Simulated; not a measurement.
# Ru4B6, a composed functional: a self-consistent calculation at fixed positions

Program: an electronic-structure code (development build), plane waves with its own PAW datasets. The cell is strained, with displaced atoms. It was generated, and needn't be a real material.

## Input

Lengths are in Å, energies in eV and positions fractional. Keys for the starting density, mixing and convergence are left out.

```yaml
crystal:
  lattice:
    - [1.513593, 2.61226, -0.03132]
    - [-1.358082, 2.522476, 0.016453]
    - [-0.210692, -0.037856, 13.122699]
  atoms:
    - { symbol: Ru, position: [0.31089, 0.332638, 0.139222] }
    - { symbol: Ru, position: [0.653613, 0.610048, 0.636891] }
    - { symbol: Ru, position: [0.317503, 0.358506, 0.357362] }
    - { symbol: Ru, position: [0.668864, 0.680054, 0.861815] }
    - { symbol: B, position: [0.341821, 0.338465, 0.972739] }
    - { symbol: B, position: [0.644427, 0.657058, 0.472466] }
    - { symbol: B, position: [0.331504, 0.316326, 0.528148] }
    - { symbol: B, position: [0.60993, 0.705738, 0.027106] }
    - { symbol: B, position: [0.334763, 0.317837, 0.749302] }
    - { symbol: B, position: [0.672588, 0.658054, 0.256631] }
kpoints:
  mp_grid: { grid: [4, 5, 1], shift: [0, 0, 0] }
magnetization:
  spin_polarized: false
scf:
  occupations: { method: fermi_dirac }
hamiltonian:
  pseudopotentials: { kind: paw }
  xc:
    exchange: pbe
    correlation: pbe
    exx: { coeff: 0.401, omega: 0.27 }
basis:
  ecutwfc: 420
```

## Result

The hybrid ran on the mesh above. Its free energy and density were then corrected to a 7×7×2 mesh, by adding the change that a PBE run showed between the two meshes.

- Free energy: -24465.6224 eV per cell, -2446.5622 eV per atom (its zero depends on the PAW datasets)
- Valence electrons: 82
- k-points at the start of the run: 11
- Spin: not polarised

Electrons near each atom are the smooth valence density's integral over a sphere (radii in Å: Ru 1.40, B 1.15). The spheres may overlap, only waves up to 11 Å⁻¹ are summed, and the values aren't ionic charges.

| Atom | Electrons |
|---|---|
| Ru 1 | 15.58 |
| Ru 2 | 15.68 |
| Ru 3 | 15.73 |
| Ru 4 | 15.65 |
| B 5 | 3.35 |
| B 6 | 3.26 |
| B 7 | 3.31 |
| B 8 | 3.35 |
| B 9 | 2.95 |
| B 10 | 3.05 |

Long-wave Fourier components of the smooth valence density, as its integral over the cell times exp(-iG·r), in electrons:

| h k l | d, Å | Re | Im |
|---|---|---|---|
| 0 0 1 | 13.117 | 0.04 | -0.41 |
| 0 0 2 | 6.559 | -5.66 | 0.02 |
| 0 0 3 | 4.372 | 0.53 | 1.42 |
| 0 0 4 | 3.279 | -31.2 | -1.44 |
| 0 0 5 | 2.623 | -0.78 | 0.62 |
| 1 0 0 | 2.570 | -18.6 | -1.46 |
| 1 1 0 | 2.564 | -16.9 | -1.28 |
| 1 0 -1 | 2.537 | 20.0 | 1.43 |
| 1 1 -1 | 2.518 | -22.6 | -1.69 |
| 1 1 1 | 2.514 | 15.7 | 3.12 |
| 1 0 1 | 2.507 | -19.0 | -1.69 |
| 0 1 0 | 2.439 | -20.1 | -0.81 |
| 1 0 -2 | 2.419 | 1.83 | 0.11 |
| 0 1 1 | 2.409 | -13.9 | 0.70 |

This state isn't known to be the ground state.
